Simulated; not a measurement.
# Th2, r2SCAN: a self-consistent calculation at fixed positions

Program: an electronic-structure code (development build), plane waves with its own PAW datasets. The cell is a known structure type with other elements put in, then strained and with its atoms displaced. It was generated, and needn't be a real material.

## Input

Lengths are in Å, energies in eV and positions fractional. Keys for the starting density, mixing and convergence are left out.

```yaml
crystal:
  lattice:
    - [1.922463, 3.320835, 0.003386]
    - [-1.921549, 3.320307, 0.006255]
    - [-0.004504, 0.008738, 6.026636]
  atoms:
    - { symbol: Th, position: [0.326608, 0.355029, 0.233814] }
    - { symbol: Th, position: [0.745078, 0.642885, 0.749672] }
kpoints:
  mp_grid: { grid: [5, 5, 3], shift: [0.0, 0.0, 0.0] }
magnetization:
  spin_polarized: false
scf:
  occupations: { method: fermi_dirac }
  lower_state_search: "off"
hamiltonian:
  pseudopotentials: { kind: paw }
  xc: r2scan
basis:
  ecutwfc: 500
```

## Result

- Free energy: -26488.7853 eV per cell, -13244.3926 eV per atom (its zero depends on the PAW datasets)
- Energy extrapolated to zero smearing: -26488.7350 eV per cell
- Valence electrons: 24
- k-points at the start of the run: 38
- Spin: not polarised

Electrons near each atom are the smooth valence density's integral over a sphere (radii in Å: Th 1.40). The spheres may overlap, only waves up to 11 Å⁻¹ are summed, and the values aren't ionic charges.

| Atom | Electrons |
|---|---|
| Th 1 | 8.48 |
| Th 2 | 8.48 |

Long-wave Fourier components of the smooth valence density, as its integral over the cell times exp(-iG·r), in electrons:

| h k l | d, Å | Re | Im |
|---|---|---|---|
| 0 0 1 | 6.027 | 0.89 | 0.05 |
| 1 0 0 | 3.327 | -2.26 | 0.52 |
| 0 1 0 | 3.326 | -5.63 | -0.04 |
| 1 1 0 | 3.321 | -5.35 | 1.19 |
| 0 0 2 | 3.013 | -7.37 | -0.77 |
| 0 1 1 | 2.916 | -5.63 | -0.33 |
| 1 0 1 | 2.913 | -6.64 | 1.16 |
| 1 0 -1 | 2.913 | 6.30 | -1.79 |
| 1 1 1 | 2.912 | 5.18 | -0.87 |
| 0 1 -1 | 2.909 | 5.15 | -0.23 |
| 1 1 -1 | 2.905 | -5.46 | 1.51 |
| 0 1 2 | 2.236 | 1.92 | 0.21 |
| 1 1 2 | 2.235 | 2.36 | -0.27 |
| 1 0 2 | 2.234 | 0.63 | -0.08 |

This state isn't known to be the ground state.
